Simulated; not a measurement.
# Rh2Si, PBE: a self-consistent calculation at fixed positions

Program: an electronic-structure code (development build), plane waves with its own PAW datasets. The cell is a known structure type with other elements put in, then strained and with its atoms displaced. It was generated, and needn't be a real material.

## Input

Lengths are in Å, energies in eV and positions fractional. Keys for the starting density, mixing and convergence are left out.

```yaml
crystal:
  lattice:
    - [3.048684, 0.005396, 0.011214]
    - [-1.519669, 2.580025, -0.077791]
    - [0.018254, -0.13568, 4.871907]
  atoms:
    - { symbol: Rh, position: [0.669787, 0.330876, 0.806895] }
    - { symbol: Rh, position: [0.373135, 0.718865, 0.282392] }
    - { symbol: Si, position: [0.015416, 0.03136, 0.010827] }
kpoints:
  mp_grid: { grid: [7, 7, 4], shift: [0.5, 0.5, 0.0] }
magnetization:
  spin_polarized: false
scf:
  occupations: { method: cold, width: 0.0116 }
  lower_state_search: "off"
hamiltonian:
  pseudopotentials: { kind: paw }
  xc: pbe
basis:
  ecutwfc: 420
```

## Result

- Free energy: -13439.3971 eV per cell, -4479.7990 eV per atom (its zero depends on the PAW datasets)
- Energy extrapolated to zero smearing: -13439.3971 eV per cell
- Valence electrons: 38
- k-points at the start of the run: 99
- Spin: not polarised

Electrons near each atom are the smooth valence density's integral over a sphere (radii in Å: Rh 1.40, Si 1.40). The spheres may overlap, only waves up to 11 Å⁻¹ are summed, and the values aren't ionic charges.

| Atom | Electrons |
|---|---|
| Rh 1 | 17.26 |
| Rh 2 | 16.76 |
| Si 3 | 6.74 |

Long-wave Fourier components of the smooth valence density, as its integral over the cell times exp(-iG·r), in electrons:

| h k l | d, Å | Re | Im |
|---|---|---|---|
| 0 0 1 | 4.866 | 4.64 | -0.79 |
| 1 0 0 | 2.629 | -10.4 | 1.49 |
| 1 -1 0 | 2.620 | -9.61 | -0.16 |
| 0 1 0 | 2.580 | -5.65 | 0.82 |
| 0 0 2 | 2.433 | -14.1 | 9.15 |
| 1 -1 1 | 2.341 | 13.1 | -3.36 |
| 1 0 -1 | 2.335 | 12.7 | 1.82 |
| 0 1 -1 | 2.334 | -15.5 | -2.07 |
| 1 0 1 | 2.292 | -12.3 | 5.54 |
| 1 -1 -1 | 2.274 | -13.2 | -4.16 |
| 0 1 1 | 2.228 | 13.1 | -6.08 |
| 0 1 -2 | 1.821 | 1.87 | 0.84 |
| 1 -1 2 | 1.815 | 6.54 | -3.93 |
| 1 0 -2 | 1.806 | 7.29 | 3.30 |

This state isn't known to be the ground state.
